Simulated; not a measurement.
# Er2Ni2Si6, PBE: a self-consistent calculation at fixed positions

Program: an electronic-structure code (development build), plane waves with its own PAW datasets. The cell matches entry 2207684 of the Crystallography Open Database, at 0.994 times its volume per atom.

## Input

Lengths are in Å, energies in eV and positions fractional. Keys for the starting density, mixing and convergence are left out.

```yaml
crystal:
  lattice:
    - [1.95344712, 10.45178032, 0.0]
    - [1.95344712, -10.45178032, 0.0]
    - [0.0, 0.0, -3.92296009]
  atoms:
    - { symbol: Er, position: [0.33122, 0.66878, 0.5], spin: 3.0 }
    - { symbol: Er, position: [0.66878, 0.33122, 0.5], spin: 3.0 }
    - { symbol: Ni, position: [0.11061, 0.88939, 0.0], spin: 2.0 }
    - { symbol: Ni, position: [0.88939, 0.11061, 0.0], spin: 2.0 }
    - { symbol: Si, position: [0.05585, 0.94415, 0.5], spin: 0.0 }
    - { symbol: Si, position: [0.94415, 0.05585, 0.5], spin: 0.0 }
    - { symbol: Si, position: [0.21787, 0.78213, 0.0], spin: 0.0 }
    - { symbol: Si, position: [0.78213, 0.21787, 0.0], spin: 0.0 }
    - { symbol: Si, position: [0.44397, 0.55603, 0.0], spin: 0.0 }
    - { symbol: Si, position: [0.55603, 0.44397, 0.0], spin: 0.0 }
kpoints:
  mp_grid: { grid: [5, 5, 5], shift: [0.5, 0.5, 0.0] }
magnetization:
  spin_polarized: true
scf:
  occupations: { method: fermi_dirac }
hamiltonian:
  pseudopotentials: { kind: paw }
  xc: pbe
basis:
  ecutwfc: 420
```

## Result

- Free energy: -39675.1199 eV per cell, -3967.5120 eV per atom (its zero depends on the PAW datasets)
- Energy extrapolated to zero smearing: -39674.9810 eV per cell
- Valence electrons: 104
- k-points at the start of the run: 63 (the crystal's symmetry wasn't imposed)
- Spin: collinear
- Total spin moment of the cell: about 5.2 μB

Electrons near each atom are the smooth valence density's integral over a sphere (radii in Å: Er 1.40, Ni 1.38, Si 1.40). The spheres may overlap, only waves up to 11 Å⁻¹ are summed, and the values aren't ionic charges. The spin moments are the program's own, from other spheres that don't overlap.

| Atom | Electrons | Spin moment, μB |
|---|---|---|
| Er 1 | 20.01 | 2.64 |
| Er 2 | 20.01 | 2.64 |
| Ni 3 | 18.37 | 0.00 |
| Ni 4 | 18.37 | 0.00 |
| Si 5 | 3.57 | 0.00 |
| Si 6 | 3.57 | 0.00 |
| Si 7 | 3.68 | -0.01 |
| Si 8 | 3.68 | -0.01 |
| Si 9 | 3.59 | 0.00 |
| Si 10 | 3.59 | 0.00 |

Long-wave Fourier components of the smooth valence density, as its integral over the cell times exp(-iG·r), in electrons:

| h k l | d, Å | Re | Im |
|---|---|---|---|
| 1 -1 0 | 10.452 | -11.4 | 0.00 |
| 2 -2 0 | 5.226 | -42.0 | 0.00 |
| 0 0 1 | 3.923 | 0.63 | 0.00 |
| 0 1 0 | 3.840 | 7.71 | 0.00 |
| 1 0 0 | 3.840 | 7.71 | 0.00 |
| 1 -1 1 | 3.673 | 19.2 | 0.00 |
| 1 -1 -1 | 3.673 | 19.2 | 0.00 |
| 3 -3 0 | 3.484 | 12.3 | 0.00 |
| 1 -2 0 | 3.408 | 15.3 | 0.00 |
| 2 -1 0 | 3.408 | 15.3 | 0.00 |
| 2 -2 1 | 3.137 | -10.9 | 0.00 |
| 2 -2 -1 | 3.137 | -10.9 | 0.00 |
| 3 -2 0 | 2.854 | -39.0 | 0.00 |
| 2 -3 0 | 2.854 | -39.0 | 0.00 |

This state isn't known to be the ground state. An open f shell has many self-consistent states, and a run often ends in a higher one.
